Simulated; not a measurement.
# Zr4Ru8, PBE: a self-consistent calculation at fixed positions

Program: an electronic-structure code (development build), plane waves with its own PAW datasets. The cell is strained, with displaced atoms. It was generated, and needn't be a real material.

## Input

Lengths are in Å, energies in eV and positions fractional. Keys for the starting density, mixing and convergence are left out.

```yaml
crystal:
  lattice:
    - [5.269278, 0.020417, -0.15156]
    - [-2.616958, 4.416007, 0.074407]
    - [-0.25085, -0.002623, 8.868992]
  atoms:
    - { symbol: Zr, position: [0.310559, 0.632612, 0.052161] }
    - { symbol: Zr, position: [0.638709, 0.327469, 0.560084] }
    - { symbol: Zr, position: [0.373994, 0.678687, 0.445856] }
    - { symbol: Zr, position: [0.735117, 0.383804, 0.937289] }
    - { symbol: Ru, position: [0.833332, 0.661014, 0.270592] }
    - { symbol: Ru, position: [0.175291, 0.846141, 0.741206] }
    - { symbol: Ru, position: [0.301993, 0.131674, 0.278932] }
    - { symbol: Ru, position: [0.141195, 0.33965, 0.735151] }
    - { symbol: Ru, position: [0.806966, 0.115786, 0.24606] }
    - { symbol: Ru, position: [0.664463, 0.845159, 0.733174] }
    - { symbol: Ru, position: [0.976428, 0.983971, 0.986891] }
    - { symbol: Ru, position: [0.071737, 0.067867, 0.507867] }
kpoints:
  mp_grid: { grid: [4, 4, 2], shift: [0.0, 0.5, 0.5] }
magnetization:
  spin_polarized: false
scf:
  occupations: { method: fermi_dirac }
  lower_state_search: "off"
hamiltonian:
  pseudopotentials: { kind: paw }
  xc: pbe
basis:
  ecutwfc: 420
```

## Result

- Free energy: -63766.4197 eV per cell, -5313.8683 eV per atom (its zero depends on the PAW datasets)
- Energy extrapolated to zero smearing: -63766.1927 eV per cell
- Valence electrons: 176
- k-points at the start of the run: 16
- Spin: not polarised

Electrons near each atom are the smooth valence density's integral over a sphere (radii in Å: Zr 1.40, Ru 1.40). The spheres may overlap, only waves up to 11 Å⁻¹ are summed, and the values aren't ionic charges.

| Atom | Electrons |
|---|---|
| Zr 1 | 9.94 |
| Zr 2 | 10.15 |
| Zr 3 | 10.10 |
| Zr 4 | 10.04 |
| Ru 5 | 15.30 |
| Ru 6 | 15.36 |
| Ru 7 | 15.43 |
| Ru 8 | 15.47 |
| Ru 9 | 15.28 |
| Ru 10 | 15.34 |
| Ru 11 | 15.19 |
| Ru 12 | 15.64 |

Long-wave Fourier components of the smooth valence density, as its integral over the cell times exp(-iG·r), in electrons:

| h k l | d, Å | Re | Im |
|---|---|---|---|
| 0 0 1 | 8.858 | -8.16 | 3.24 |
| 1 0 0 | 4.539 | 22.4 | -1.99 |
| 1 -1 0 | 4.508 | 21.2 | 3.08 |
| 0 0 2 | 4.429 | -23.3 | 1.90 |
| 0 1 0 | 4.426 | 23.1 | -0.04 |
| 1 0 -1 | 4.123 | -3.37 | 5.78 |
| 1 -1 -1 | 4.099 | 6.60 | 6.60 |
| 1 0 1 | 3.961 | 17.8 | 10.9 |
| 0 1 -1 | 3.960 | 3.54 | 8.70 |
| 0 1 1 | 3.959 | -10.8 | 3.30 |
| 1 -1 1 | 3.941 | -16.0 | 0.32 |
| 1 0 -2 | 3.251 | 0.67 | -5.18 |
| 1 -1 -2 | 3.239 | -4.05 | -2.76 |
| 0 1 -2 | 3.131 | -5.44 | -4.89 |

This state isn't known to be the ground state.
